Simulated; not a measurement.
# PtTl2Br6, PBE: a self-consistent calculation at fixed positions

Program: an electronic-structure code (development build), plane waves with its own PAW datasets. The cell is a known structure type with other elements put in, at an estimated volume. It was generated, and needn't be a real material.

## Input

Lengths are in Å, energies in eV and positions fractional. Keys for the starting density, mixing and convergence are left out.

```yaml
crystal:
  lattice:
    - [0.0, 5.159356, 5.159356]
    - [5.159356, 0.0, 5.159356]
    - [5.159356, 5.159356, 0.0]
  atoms:
    - { symbol: Pt, position: [0.0, 0.0, 0.0] }
    - { symbol: Tl, position: [0.25, 0.25, 0.25] }
    - { symbol: Tl, position: [0.75, 0.75, 0.75] }
    - { symbol: Br, position: [0.765, 0.235, 0.235] }
    - { symbol: Br, position: [0.235, 0.765, 0.235] }
    - { symbol: Br, position: [0.235, 0.765, 0.765] }
    - { symbol: Br, position: [0.765, 0.235, 0.765] }
    - { symbol: Br, position: [0.235, 0.235, 0.765] }
    - { symbol: Br, position: [0.765, 0.765, 0.235] }
kpoints:
  mp_grid: { grid: [3, 3, 3], shift: [0.0, 0.0, 0.0] }
magnetization:
  spin_polarized: false
scf:
  occupations: { method: fermi_dirac }
  lower_state_search: "off"
hamiltonian:
  pseudopotentials: { kind: paw }
  xc: pbe
basis:
  ecutwfc: 420
```

## Result

- Free energy: -52115.5744 eV per cell, -5790.6194 eV per atom (its zero depends on the PAW datasets)
- Energy extrapolated to zero smearing: -52115.5742 eV per cell
- Valence electrons: 86
- k-points at the start of the run: 4
- Spin: not polarised

Electrons near each atom are the smooth valence density's integral over a sphere (radii in Å: Pt 1.40, Tl 1.40, Br 1.40). The spheres may overlap, only waves up to 11 Å⁻¹ are summed, and the values aren't ionic charges.

| Atom | Electrons |
|---|---|
| Pt 1 | 17.23 |
| Tl 2 | 11.08 |
| Tl 3 | 11.08 |
| Br 4 | 6.11 |
| Br 5 | 6.11 |
| Br 6 | 6.11 |
| Br 7 | 6.11 |
| Br 8 | 6.11 |
| Br 9 | 6.11 |

Long-wave Fourier components of the smooth valence density, as its integral over the cell times exp(-iG·r), in electrons:

| h k l | d, Å | Re | Im |
|---|---|---|---|
| 0 0 1 | 5.957 | 18.7 | 0.00 |
| 0 1 0 | 5.957 | 18.7 | 0.00 |
| 1 0 0 | 5.957 | 18.7 | 0.00 |
| 1 1 1 | 5.957 | 18.7 | 0.00 |
| 0 1 1 | 5.159 | 5.05 | 0.00 |
| 1 0 1 | 5.159 | 5.05 | 0.00 |
| 1 1 0 | 5.159 | 5.05 | 0.00 |
| 0 1 -1 | 3.648 | 21.3 | 0.00 |
| 1 0 -1 | 3.648 | 21.3 | 0.00 |
| 1 1 2 | 3.648 | 21.3 | 0.00 |
| 1 2 1 | 3.648 | 21.3 | 0.00 |
| 1 -1 0 | 3.648 | 21.3 | 0.00 |
| 2 1 1 | 3.648 | 21.3 | 0.00 |
| 0 1 2 | 3.111 | 10.6 | 0.00 |

This state isn't known to be the ground state.
